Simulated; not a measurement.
# Cs4Cd16As12Zn, RPBE: a self-consistent calculation at fixed positions

Program: an electronic-structure code (development build), plane waves with its own PAW datasets. The cell is a crystal's, with a point defect. It was generated, and needn't be a real material.

## Input

Lengths are in Å, energies in eV and positions fractional. Keys for the starting density, mixing and convergence are left out.

```yaml
crystal:
  lattice:
    - [8.919023, -0.02191, 0.010637]
    - [-0.02191, 8.911783, 0.01592]
    - [4.472263, 0.00813, 10.68793]
  atoms:
    - { symbol: Cs, position: [0.253453, 0.021318, 0.50696] }
    - { symbol: Cs, position: [0.264898, 0.490299, 0.493632] }
    - { symbol: Cs, position: [0.721111, 0.00746, 0.50767] }
    - { symbol: Cs, position: [0.726089, 0.501362, 0.517714] }
    - { symbol: Cd, position: [0.424872, 0.237835, 0.159083] }
    - { symbol: Cd, position: [0.438692, 0.743229, 0.158369] }
    - { symbol: Cd, position: [0.927747, 0.241585, 0.151746] }
    - { symbol: Cd, position: [0.929967, 0.755964, 0.17113] }
    - { symbol: Cd, position: [0.172755, 0.001221, 0.145908] }
    - { symbol: Cd, position: [0.194242, 0.491717, 0.137137] }
    - { symbol: Cd, position: [0.668702, 0.003026, 0.169036] }
    - { symbol: Cd, position: [0.645736, 0.489837, 0.18379] }
    - { symbol: Cd, position: [0.070069, 0.267508, 0.841226] }
    - { symbol: Cd, position: [0.089198, 0.738557, 0.837363] }
    - { symbol: Cd, position: [0.563781, 0.251524, 0.830309] }
    - { symbol: Cd, position: [0.592765, 0.740956, 0.836264] }
    - { symbol: Cd, position: [0.336034, 0.999403, 0.846925] }
    - { symbol: Cd, position: [0.34043, 0.489927, 0.82207] }
    - { symbol: Cd, position: [0.817764, 0.986638, 0.844479] }
    - { symbol: Cd, position: [0.848633, 0.504046, 0.805782] }
    - { symbol: As, position: [0.074834, 0.256205, 0.317025] }
    - { symbol: As, position: [0.063819, 0.749829, 0.30211] }
    - { symbol: As, position: [0.590551, 0.21172, 0.309517] }
    - { symbol: As, position: [0.595205, 0.749836, 0.284984] }
    - { symbol: As, position: [0.382753, 0.227039, 0.713744] }
    - { symbol: As, position: [0.399745, 0.74746, 0.702026] }
    - { symbol: As, position: [0.897265, 0.238524, 0.683297] }
    - { symbol: As, position: [0.886188, 0.771978, 0.682396] }
    - { symbol: As, position: [0.00445, 0.007016, 0.978758] }
    - { symbol: As, position: [0.986288, 0.500697, 0.004732] }
    - { symbol: As, position: [0.509196, 0.97841, 0.971692] }
    - { symbol: As, position: [0.513227, 0.512777, 0.986965] }
    - { symbol: Zn, position: [0.23158, 0.30981, 0.01736] }
kpoints:
  mp_grid: { grid: [3, 2, 2], shift: [0.0, 0.5, 0.5] }
magnetization:
  spin_polarized: false
scf:
  occupations: { method: methfessel_paxton, width: 0.0497 }
  lower_state_search: "off"
hamiltonian:
  pseudopotentials: { kind: paw }
  xc: rpbe
basis:
  ecutwfc: 420
```

## Result

- Free energy: -216592.3192 eV per cell, -6563.4036 eV per atom (its zero depends on the PAW datasets)
- Energy extrapolated to zero smearing: -216592.3200 eV per cell
- Valence electrons: 548
- k-points at the start of the run: 6
- Spin: not polarised

Electrons near each atom are the smooth valence density's integral over a sphere (radii in Å: Cs 1.40, Cd 1.40, As 1.40, Zn 1.40). The spheres may overlap, only waves up to 11 Å⁻¹ are summed, and the values aren't ionic charges.

| Atom | Electrons |
|---|---|
| Cs 1 | 6.71 |
| Cs 2 | 6.71 |
| Cs 3 | 6.72 |
| Cs 4 | 6.72 |
| Cd 5 | 18.70 |
| Cd 6 | 18.84 |
| Cd 7 | 18.80 |
| Cd 8 | 18.92 |
| Cd 9 | 18.70 |
| Cd 10 | 19.05 |
| Cd 11 | 18.88 |
| Cd 12 | 18.75 |
| Cd 13 | 18.81 |
| Cd 14 | 18.74 |
| Cd 15 | 18.83 |
| Cd 16 | 18.96 |
| Cd 17 | 18.95 |
| Cd 18 | 18.87 |
| Cd 19 | 18.86 |
| Cd 20 | 18.74 |
| As 21 | 13.93 |
| As 22 | 14.15 |
| As 23 | 14.14 |
| As 24 | 14.26 |
| As 25 | 14.28 |
| As 26 | 14.11 |
| As 27 | 13.98 |
| As 28 | 14.08 |
| As 29 | 14.13 |
| As 30 | 14.10 |
| As 31 | 14.26 |
| As 32 | 14.15 |
| Zn 33 | 11.86 |

Long-wave Fourier components of the smooth valence density, as its integral over the cell times exp(-iG·r), in electrons:

| h k l | d, Å | Re | Im |
|---|---|---|---|
| 0 0 1 | 10.682 | 157 | 8.94 |
| 0 1 0 | 8.912 | 1.00 | -11.1 |
| 1 0 1 | 8.238 | 1.11 | -19.9 |
| 1 0 0 | 8.223 | -6.69 | -7.21 |
| 0 1 1 | 6.855 | -2.35 | -9.77 |
| 0 1 -1 | 6.831 | 0.41 | -3.30 |
| 1 -1 0 | 6.061 | 17.3 | 13.6 |
| 1 -1 1 | 6.059 | 13.2 | 8.93 |
| 1 1 1 | 6.040 | -8.06 | -4.75 |
| 1 1 0 | 6.026 | -20.4 | 5.68 |
| 1 0 2 | 5.572 | 9.66 | -27.7 |
| 1 0 -1 | 5.559 | -5.11 | -19.7 |
| 0 0 2 | 5.341 | -122 | -0.99 |
| 1 -1 -1 | 4.729 | 9.61 | 15.0 |

This state isn't known to be the ground state.
